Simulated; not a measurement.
# Cu2Ca2Sb4, PBE: a self-consistent calculation at fixed positions

Program: an electronic-structure code (development build), plane waves with its own PAW datasets. The cell is a known structure type with other elements put in, at an estimated volume. It was generated, and needn't be a real material.

## Input

Lengths are in Å, energies in eV and positions fractional. Keys for the starting density, mixing and convergence are left out.

```yaml
crystal:
  lattice:
    - [4.586257, 0.0, 0.0]
    - [2.293129, -5.51342, 0.0]
    - [0.0, 0.0, -7.690912]
  atoms:
    - { symbol: Cu, position: [0.788, 0.424, 0.75] }
    - { symbol: Cu, position: [0.212, 0.576, 0.25] }
    - { symbol: Ca, position: [0.067, 0.866, 0.75] }
    - { symbol: Ca, position: [0.933, 0.134, 0.25] }
    - { symbol: Sb, position: [0.359, 0.282, 0.95] }
    - { symbol: Sb, position: [0.641, 0.718, 0.45] }
    - { symbol: Sb, position: [0.641, 0.718, 0.05] }
    - { symbol: Sb, position: [0.359, 0.282, 0.55] }
kpoints:
  mp_grid: { grid: [4, 3, 3], shift: [0.5, 0.0, 0.5] }
magnetization:
  spin_polarized: false
scf:
  occupations: { method: fermi_dirac }
  lower_state_search: "off"
hamiltonian:
  pseudopotentials: { kind: paw }
  xc: pbe
basis:
  ecutwfc: 420
```

## Result

- Free energy: -42824.3025 eV per cell, -5353.0378 eV per atom (its zero depends on the PAW datasets)
- Energy extrapolated to zero smearing: -42824.2285 eV per cell
- Valence electrons: 118
- k-points at the start of the run: 12
- Spin: not polarised

Electrons near each atom are the smooth valence density's integral over a sphere (radii in Å: Cu 1.40, Ca 1.40, Sb 1.40). The spheres may overlap, only waves up to 11 Å⁻¹ are summed, and the values aren't ionic charges.

| Atom | Electrons |
|---|---|
| Cu 1 | 18.38 |
| Cu 2 | 18.38 |
| Ca 3 | 8.42 |
| Ca 4 | 8.42 |
| Sb 5 | 13.06 |
| Sb 6 | 13.06 |
| Sb 7 | 13.06 |
| Sb 8 | 13.06 |

Long-wave Fourier components of the smooth valence density, as its integral over the cell times exp(-iG·r), in electrons:

| h k l | d, Å | Re | Im |
|---|---|---|---|
| 0 1 0 | 5.513 | -30.2 | 0.00 |
| 0 1 1 | 4.481 | 18.4 | 0.00 |
| 0 1 -1 | 4.481 | -18.4 | 0.00 |
| 1 0 0 | 4.235 | -7.64 | 0.00 |
| 1 1 0 | 4.235 | -7.63 | 0.00 |
| 0 0 2 | 3.845 | -11.0 | 0.00 |
| 1 0 1 | 3.709 | -15.6 | 0.00 |
| 1 0 -1 | 3.709 | 15.6 | 0.00 |
| 1 1 1 | 3.709 | 15.6 | 0.00 |
| 1 1 -1 | 3.709 | -15.6 | 0.00 |
| 0 1 2 | 3.154 | 12.8 | 0.00 |
| 0 1 -2 | 3.154 | 12.8 | 0.00 |
| 1 2 0 | 2.868 | 14.7 | 0.00 |
| 1 -1 0 | 2.868 | 14.7 | 0.00 |

This state isn't known to be the ground state.
